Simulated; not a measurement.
# Al3AsO8H2, PBE: a self-consistent calculation at fixed positions

Program: an electronic-structure code (development build), plane waves with its own PAW datasets. The cell is a stack of two films. It was generated, and needn't be a real material.

## Input

Lengths are in Å, energies in eV and positions fractional. Keys for the starting density, mixing and convergence are left out.

```yaml
crystal:
  lattice:
    - [4.913225, 0.116119, 0.064852]
    - [0.004328, 4.416931, -0.016028]
    - [0.093424, -0.02223, 6.887177]
  atoms:
    - { symbol: Al, position: [0.951977, 0.147664, 0.392972] }
    - { symbol: As, position: [0.449373, 0.150712, 0.132071] }
    - { symbol: O, position: [0.579289, 0.744582, 0.132534] }
    - { symbol: O, position: [0.586781, 0.305248, 0.414425] }
    - { symbol: O, position: [0.039614, 0.307204, 0.129994] }
    - { symbol: O, position: [0.082456, 0.78382, 0.3827] }
    - { symbol: Al, position: [0.516837, 0.548724, 0.698623] }
    - { symbol: Al, position: [0.012134, 0.983494, 0.878514] }
    - { symbol: O, position: [0.85955, 0.748253, 0.696402] }
    - { symbol: O, position: [0.363739, 0.75666, 0.885006] }
    - { symbol: O, position: [0.168318, 0.242064, 0.684093] }
    - { symbol: O, position: [0.666182, 0.236466, 0.886827] }
    - { symbol: H, position: [0.020191, 0.452763, 0.704365] }
    - { symbol: H, position: [0.550313, 0.044852, 0.878208] }
kpoints:
  mp_grid: { grid: [4, 4, 3], shift: [0.0, 0.0, 0.0] }
magnetization:
  spin_polarized: true
scf:
  occupations: { method: fermi_dirac, width: 0.017 }
hamiltonian:
  pseudopotentials: { kind: paw }
  xc: pbe
basis:
  ecutwfc: 420
```

## Result

- Free energy: -11036.8832 eV per cell, -788.3488 eV per atom (its zero depends on the PAW datasets)
- Energy extrapolated to zero smearing: -11036.8804 eV per cell
- Valence electrons: 74
- k-points at the start of the run: 26
- Spin: collinear
- Total spin moment of the cell: about 2.0 μB

Electrons near each atom are the smooth valence density's integral over a sphere (radii in Å: Al 1.40, As 1.40, O 0.95, H 0.66). The spheres may overlap, only waves up to 11 Å⁻¹ are summed, and the values aren't ionic charges. The spin moments are the program's own, from other spheres that don't overlap.

| Atom | Electrons | Spin moment, μB |
|---|---|---|
| Al 1 | 2.98 | 0.00 |
| As 2 | 14.18 | 0.03 |
| O 3 | 5.44 | 0.66 |
| O 4 | 5.59 | 0.07 |
| O 5 | 5.55 | 0.16 |
| O 6 | 5.53 | 0.45 |
| Al 7 | 2.93 | 0.00 |
| Al 8 | 2.96 | 0.00 |
| O 9 | 5.73 | 0.09 |
| O 10 | 5.75 | 0.18 |
| O 11 | 5.74 | 0.01 |
| O 12 | 5.89 | 0.01 |
| H 13 | 0.73 | 0.00 |
| H 14 | 0.98 | 0.00 |

Long-wave Fourier components of the smooth valence density, as its integral over the cell times exp(-iG·r), in electrons:

| h k l | d, Å | Re | Im |
|---|---|---|---|
| 0 0 1 | 6.885 | 11.6 | -3.58 |
| 1 0 0 | 4.912 | -9.83 | -1.86 |
| 0 1 0 | 4.415 | 5.86 | -9.91 |
| 1 0 1 | 4.050 | -15.5 | 6.53 |
| 1 0 -1 | 3.949 | -11.3 | -9.10 |
| 0 1 -1 | 3.730 | 11.2 | -1.65 |
| 0 1 1 | 3.704 | -1.12 | -7.96 |
| 0 0 2 | 3.443 | -5.73 | -6.75 |
| 1 1 0 | 3.325 | -6.21 | 4.23 |
| 1 -1 0 | 3.244 | -3.44 | -9.63 |
| 1 1 1 | 3.009 | -3.90 | -3.36 |
| 1 1 -1 | 2.979 | -8.12 | -8.66 |
| 1 -1 1 | 2.961 | -13.4 | 10.6 |
| 1 -1 -1 | 2.909 | -1.93 | 2.81 |

This state isn't known to be the ground state.
